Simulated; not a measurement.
# La2SO2, r2SCAN: a self-consistent calculation at fixed positions

Program: an electronic-structure code (development build), plane waves with its own PAW datasets. The cell is a known structure type with other elements put in, then strained and with its atoms displaced. It was generated, and needn't be a real material.

## Input

Lengths are in Å, energies in eV and positions fractional. Keys for the starting density, mixing and convergence are left out.

```yaml
crystal:
  lattice:
    - [3.939096, -0.019075, -0.000341]
    - [-1.986067, 3.38676, 0.002467]
    - [-0.000594, 0.004627, 6.91716]
  atoms:
    - { symbol: La, position: [0.303047, 0.686894, 0.297606] }
    - { symbol: La, position: [0.717723, 0.326061, 0.71244] }
    - { symbol: S, position: [0.98799, 0.991196, 0.98984] }
    - { symbol: O, position: [0.340204, 0.665927, 0.633021] }
    - { symbol: O, position: [0.665893, 0.290318, 0.358661] }
kpoints:
  mp_grid: { grid: [5, 5, 3], shift: [0.5, 0.5, 0.5] }
magnetization:
  spin_polarized: false
scf:
  occupations: { method: fermi_dirac, width: 0.0225 }
  lower_state_search: "off"
hamiltonian:
  pseudopotentials: { kind: paw }
  xc: r2scan
basis:
  ecutwfc: 500
```

## Result

- Free energy: -14583.1853 eV per cell, -2916.6371 eV per atom (its zero depends on the PAW datasets)
- Energy extrapolated to zero smearing: -14583.1853 eV per cell
- Valence electrons: 40
- k-points at the start of the run: 38
- Spin: not polarised

Electrons near each atom are the smooth valence density's integral over a sphere (radii in Å: La 1.40, S 1.32, O 0.95). The spheres may overlap, only waves up to 11 Å⁻¹ are summed, and the values aren't ionic charges.

| Atom | Electrons |
|---|---|
| La 1 | 8.48 |
| La 2 | 8.38 |
| S 3 | 5.44 |
| O 4 | 5.81 |
| O 5 | 5.83 |

Long-wave Fourier components of the smooth valence density, as the integral over the cell of the density times exp(-iG·r), in electrons:

| h k l | d, Å | Re | Im |
|---|---|---|---|
| 0 0 1 | 6.917 | -6.78 | 0.29 |
| 0 0 2 | 3.459 | -6.78 | 0.91 |
| 1 -1 0 | 3.417 | -10.1 | 1.20 |
| 1 0 0 | 3.388 | -4.54 | 0.51 |
| 0 1 0 | 3.377 | -4.67 | -0.17 |
| 1 -1 -1 | 3.065 | 8.46 | -1.87 |
| 1 -1 1 | 3.063 | 7.76 | 0.13 |
| 1 0 1 | 3.043 | 4.87 | 1.16 |
| 1 0 -1 | 3.042 | 8.31 | -0.13 |
| 0 1 1 | 3.036 | 6.82 | -0.91 |
| 0 1 -1 | 3.033 | 5.29 | 1.01 |
| 1 -1 -2 | 2.432 | 1.50 | 1.15 |
| 1 -1 2 | 2.430 | 10.1 | -0.60 |
| 1 0 2 | 2.421 | -0.59 | -0.33 |

This state isn't known to be the ground state.
